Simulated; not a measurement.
# Mg2Cr4O8, a composed functional: a self-consistent calculation at fixed positions

Program: an electronic-structure code (development build), plane waves with its own PAW datasets. The cell matches entry 9006248 of the Crystallography Open Database, at 1.033 times its volume per atom.

## Input

Lengths are in Å, energies in eV and positions fractional. Keys for the starting density, mixing and convergence are left out.

```yaml
crystal:
  lattice:
    - [0.0, 4.212511, 4.212511]
    - [4.212511, 0.0, 4.212511]
    - [4.212511, 4.212511, 0.0]
  atoms:
    - { symbol: Mg, position: [0.125, 0.125, 0.125] }
    - { symbol: Mg, position: [0.875, 0.875, 0.875] }
    - { symbol: Cr, position: [0.5, 0.5, 0.5] }
    - { symbol: Cr, position: [0.0, 0.5, 0.5] }
    - { symbol: Cr, position: [0.5, 0.5, 0.0] }
    - { symbol: Cr, position: [0.5, 0.0, 0.5] }
    - { symbol: O, position: [0.2612, 0.2612, 0.2612] }
    - { symbol: O, position: [0.2836, 0.7388, 0.7388] }
    - { symbol: O, position: [0.2612, 0.2612, 0.7164] }
    - { symbol: O, position: [0.7388, 0.2836, 0.7388] }
    - { symbol: O, position: [0.7164, 0.2612, 0.2612] }
    - { symbol: O, position: [0.7388, 0.7388, 0.7388] }
    - { symbol: O, position: [0.2612, 0.7164, 0.2612] }
    - { symbol: O, position: [0.7388, 0.7388, 0.2836] }
kpoints:
  mp_grid: { grid: [4, 4, 4], shift: [0.0, 0.0, 0.0] }
magnetization:
  spin_polarized: false
scf:
  occupations: { method: cold, width: 0.1505 }
  lower_state_search: "off"
hamiltonian:
  pseudopotentials: { kind: paw }
  xc: { exchange: r2scan, correlation: pbe }
basis:
  ecutwfc: 500
```

## Result

- Free energy: -21937.9230 eV per cell, -1566.9945 eV per atom (its zero depends on the PAW datasets)
- Energy extrapolated to zero smearing: -21937.9376 eV per cell
- Valence electrons: 124
- k-points at the start of the run: 8
- Spin: not polarised

Electrons near each atom are the smooth valence density's integral over a sphere (radii in Å: Mg 1.40, Cr 1.40, O 0.95). The spheres may overlap, only waves up to 11 Å⁻¹ are summed, and the values aren't ionic charges.

| Atom | Electrons |
|---|---|
| Mg 1 | 9.67 |
| Mg 2 | 9.67 |
| Cr 3 | 13.91 |
| Cr 4 | 13.91 |
| Cr 5 | 13.91 |
| Cr 6 | 13.91 |
| O 7 | 5.78 |
| O 8 | 5.78 |
| O 9 | 5.78 |
| O 10 | 5.78 |
| O 11 | 5.78 |
| O 12 | 5.78 |
| O 13 | 5.78 |
| O 14 | 5.78 |

Long-wave Fourier components of the smooth valence density, as its integral over the cell times exp(-iG·r), in electrons:

| h k l | d, Å | Re | Im |
|---|---|---|---|
| 0 0 1 | 4.864 | -16.0 | 0.00 |
| 0 1 0 | 4.864 | -16.0 | 0.00 |
| 1 0 0 | 4.864 | -16.0 | 0.00 |
| 1 1 1 | 4.864 | 16.0 | 0.00 |
| 0 1 -1 | 2.979 | 14.9 | 0.00 |
| 1 0 -1 | 2.979 | 14.9 | 0.00 |
| 1 1 2 | 2.979 | -14.9 | 0.00 |
| 1 2 1 | 2.979 | -14.9 | 0.00 |
| 1 -1 0 | 2.979 | 14.9 | 0.00 |
| 2 1 1 | 2.979 | -14.9 | 0.00 |
| 0 1 2 | 2.540 | -24.7 | 0.00 |
| 0 2 1 | 2.540 | -24.7 | 0.00 |
| 1 0 2 | 2.540 | -24.7 | 0.00 |
| 1 2 2 | 2.540 | -24.7 | 0.00 |

This state isn't known to be the ground state.
